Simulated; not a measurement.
# MoCr2Si6, PBE: a self-consistent calculation at fixed positions

Program: an electronic-structure code (development build), plane waves with its own PAW datasets. The cell is a crystal's, with a point defect. It was generated, and needn't be a real material.

## Input

Lengths are in Å, energies in eV and positions fractional. Keys for the starting density, mixing and convergence are left out.

```yaml
crystal:
  lattice:
    - [2.228579, 3.867018, -0.021164]
    - [-2.238661, 3.872839, -0.005452]
    - [-0.022567, -0.02207, 6.408544]
  atoms:
    - { symbol: Mo, position: [0.441138, 0.006667, 0.798935] }
    - { symbol: Cr, position: [0.064731, 0.472555, 0.157805] }
    - { symbol: Cr, position: [0.503365, 0.537862, 0.502402] }
    - { symbol: Si, position: [0.130913, 0.631385, 0.816854] }
    - { symbol: Si, position: [0.281886, 0.92192, 0.191739] }
    - { symbol: Si, position: [0.101678, 0.151597, 0.504669] }
    - { symbol: Si, position: [0.830271, 0.322392, 0.795409] }
    - { symbol: Si, position: [0.655898, 0.145412, 0.150575] }
    - { symbol: Si, position: [0.815285, 0.940428, 0.521558] }
kpoints:
  mp_grid: { grid: [5, 5, 3], shift: [0.5, 0.0, 0.0] }
magnetization:
  spin_polarized: false
scf:
  occupations: { method: fermi_dirac }
  lower_state_search: "off"
hamiltonian:
  pseudopotentials: { kind: paw }
  xc: pbe
basis:
  ecutwfc: 420
```

## Result

- Free energy: -15523.2424 eV per cell, -1724.8047 eV per atom (its zero depends on the PAW datasets)
- Energy extrapolated to zero smearing: -15523.1745 eV per cell
- Valence electrons: 66
- k-points at the start of the run: 38
- Spin: not polarised

Electrons near each atom are the smooth valence density's integral over a sphere (radii in Å: Mo 1.40, Cr 1.40, Si 1.40). The spheres may overlap, only waves up to 11 Å⁻¹ are summed, and the values aren't ionic charges.

| Atom | Electrons |
|---|---|
| Mo 1 | 13.41 |
| Cr 2 | 13.94 |
| Cr 3 | 14.11 |
| Si 4 | 4.04 |
| Si 5 | 4.07 |
| Si 6 | 4.82 |
| Si 7 | 4.34 |
| Si 8 | 3.81 |
| Si 9 | 4.42 |

Long-wave Fourier components of the smooth valence density, as its integral over the cell times exp(-iG·r), in electrons:

| h k l | d, Å | Re | Im |
|---|---|---|---|
| 0 0 1 | 6.408 | -3.20 | 2.06 |
| 0 1 0 | 3.873 | -8.05 | -1.58 |
| 1 1 0 | 3.870 | -6.82 | -3.15 |
| 1 0 0 | 3.865 | -6.85 | -7.10 |
| 1 0 -1 | 3.323 | 12.2 | 9.24 |
| 1 1 -1 | 3.323 | -21.2 | 2.95 |
| 0 1 1 | 3.319 | 3.94 | 10.1 |
| 0 1 -1 | 3.311 | 6.33 | -16.3 |
| 1 1 1 | 3.303 | -12.8 | 4.41 |
| 1 0 1 | 3.296 | 9.83 | -16.6 |
| 0 0 2 | 3.204 | -1.70 | -5.51 |
| 1 0 -2 | 2.478 | -4.62 | 12.9 |
| 1 1 -2 | 2.476 | 12.7 | -4.57 |
| 0 1 2 | 2.472 | -10.3 | 12.6 |

This state isn't known to be the ground state.
